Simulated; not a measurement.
# SnF3, a composed functional: a self-consistent calculation at fixed positions

Program: an electronic-structure code (development build), plane waves with its own PAW datasets. The cell is a crystal's, with a point defect. It was generated, and needn't be a real material.

## Input

Lengths are in Å, energies in eV and positions fractional. Keys for the starting density, mixing and convergence are left out.

```yaml
crystal:
  lattice:
    - [0.013398, 4.012291, -0.002479]
    - [4.001577, 0.013398, -0.008288]
    - [2.015602, 2.015271, -3.944011]
  atoms:
    - { symbol: Sn, position: [0.025481, 0.96757, 0.970136] }
    - { symbol: F, position: [0.203212, 0.230698, 0.529522] }
    - { symbol: F, position: [0.829681, 0.753853, 0.479987] }
    - { symbol: F, position: [0.00418, 0.474375, 0.028908] }
kpoints:
  mp_grid: { grid: [3, 3, 3], shift: [0, 0, 0] }
magnetization:
  spin_polarized: false
scf:
  occupations: { method: fermi_dirac, width: 0.0647 }
hamiltonian:
  pseudopotentials: { kind: paw }
  xc: { exchange: pbe, correlation: pbe, exx: { coeff: 0.241 } }
basis:
  ecutwfc: 420
```

## Result

The hybrid ran on the mesh above. Its free energy and density were then corrected to a 5×5×5 mesh, by adding the change that a PBE run showed between the two meshes.

- Free energy: -8449.8205 eV per cell, -2112.4551 eV per atom (its zero depends on the PAW datasets)
- Valence electrons: 35
- k-points at the start of the run: 14
- Spin: not polarised

Electrons near each atom are the smooth valence density's integral over a sphere (radii in Å: Sn 1.40, F 0.96). The spheres may overlap, only waves up to 11 Å⁻¹ are summed, and the values aren't ionic charges.

| Atom | Electrons |
|---|---|
| Sn 1 | 12.93 |
| F 2 | 6.84 |
| F 3 | 6.71 |
| F 4 | 6.83 |

Long-wave Fourier components of the smooth valence density, as its integral over the cell times exp(-iG·r), in electrons:

| h k l | d, Å | Re | Im |
|---|---|---|---|
| 0 0 1 | 3.939 | 3.16 | 1.01 |
| 1 0 1 | 3.577 | 12.1 | -0.64 |
| 0 1 1 | 3.574 | 3.43 | 3.53 |
| 1 0 0 | 3.573 | 19.5 | -2.04 |
| 0 1 0 | 3.562 | 3.85 | 0.94 |
| 1 1 1 | 2.843 | 12.3 | 1.16 |
| 1 -1 0 | 2.824 | 11.9 | -3.28 |
| 1 1 2 | 2.309 | -7.73 | 4.67 |
| 1 1 0 | 2.301 | -6.36 | 0.10 |
| 1 -1 -1 | 2.297 | -7.21 | -2.32 |
| 1 -1 1 | 2.293 | -6.98 | 2.17 |
| 0 1 2 | 2.200 | -1.46 | 4.17 |
| 1 0 2 | 2.198 | 10.6 | -0.52 |
| 1 0 -1 | 2.196 | 5.35 | -1.02 |

This state isn't known to be the ground state.
